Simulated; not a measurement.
# V2N6Ca6, PBE: a self-consistent calculation at fixed positions

Program: an electronic-structure code (development build), plane waves with its own PAW datasets. The cell is disordered. It was generated, and needn't be a real material.

## Input

Lengths are in Å, energies in eV and positions fractional. Keys for the starting density, mixing and convergence are left out.

```yaml
crystal:
  lattice:
    - [6.234474, 0.374332, -0.733523]
    - [-1.284389, 5.994395, 0.702276]
    - [0.457403, -1.188304, 6.053038]
  atoms:
    - { symbol: V, position: [0.142019, 0.218738, 0.724358] }
    - { symbol: V, position: [0.61235, 0.916068, 0.884923] }
    - { symbol: "N", position: [0.259966, 0.491117, 0.520903] }
    - { symbol: "N", position: [0.314035, 0.383019, 0.042493] }
    - { symbol: "N", position: [0.689781, 0.061807, 0.30641] }
    - { symbol: "N", position: [0.080406, 0.465599, 0.149695] }
    - { symbol: "N", position: [0.448408, 0.46973, 0.808649] }
    - { symbol: "N", position: [0.468744, 0.015347, 0.562635] }
    - { symbol: Ca, position: [0.730917, 0.349546, 0.60315] }
    - { symbol: Ca, position: [0.165156, 0.6868, 0.852924] }
    - { symbol: Ca, position: [0.868386, 0.827122, 0.518101] }
    - { symbol: Ca, position: [0.43511, 0.722159, 0.271939] }
    - { symbol: Ca, position: [0.693487, 0.369903, 0.093447] }
    - { symbol: Ca, position: [0.030142, 0.068282, 0.138771] }
kpoints:
  mp_grid: { grid: [3, 3, 3], shift: [0.0, 0.5, 0.0] }
magnetization:
  spin_polarized: false
scf:
  occupations: { method: methfessel_paxton, width: 0.0319 }
  lower_state_search: "off"
hamiltonian:
  pseudopotentials: { kind: paw }
  xc: pbe
basis:
  ecutwfc: 420
```

## Result

- Free energy: -19020.0545 eV per cell, -1358.5753 eV per atom (its zero depends on the PAW datasets)
- Energy extrapolated to zero smearing: -19020.0545 eV per cell
- Valence electrons: 116
- k-points at the start of the run: 14
- Spin: not polarised

Electrons near each atom are the smooth valence density's integral over a sphere (radii in Å: V 1.40, N 1.02, Ca 1.40). The spheres may overlap, only waves up to 11 Å⁻¹ are summed, and the values aren't ionic charges.

| Atom | Electrons |
|---|---|
| V 1 | 11.95 |
| V 2 | 11.82 |
| N 3 | 4.45 |
| N 4 | 4.67 |
| N 5 | 4.64 |
| N 6 | 4.59 |
| N 7 | 4.60 |
| N 8 | 4.47 |
| Ca 9 | 8.68 |
| Ca 10 | 8.76 |
| Ca 11 | 8.69 |
| Ca 12 | 8.74 |
| Ca 13 | 8.71 |
| Ca 14 | 8.65 |

Long-wave Fourier components of the smooth valence density, as its integral over the cell times exp(-iG·r), in electrons:

| h k l | d, Å | Re | Im |
|---|---|---|---|
| 1 0 0 | 6.191 | -3.67 | -0.25 |
| 0 0 1 | 6.146 | 6.34 | 9.69 |
| 0 1 0 | 6.058 | 0.39 | -5.91 |
| 1 -1 0 | 4.746 | 0.42 | 20.8 |
| 0 1 -1 | 4.549 | -6.77 | -2.01 |
| 1 0 -1 | 4.518 | -8.14 | -5.63 |
| 1 0 1 | 4.220 | 4.97 | -4.45 |
| 0 1 1 | 4.113 | 0.64 | -1.49 |
| 1 1 0 | 4.008 | 2.06 | 5.16 |
| 1 -1 1 | 3.805 | 1.14 | 8.65 |
| 1 -1 -1 | 3.709 | -3.64 | 1.91 |
| 1 1 -1 | 3.541 | 6.25 | 9.54 |
| 1 1 1 | 3.199 | 0.10 | -12.4 |
| 2 0 0 | 3.096 | -4.96 | -17.7 |

This state isn't known to be the ground state.
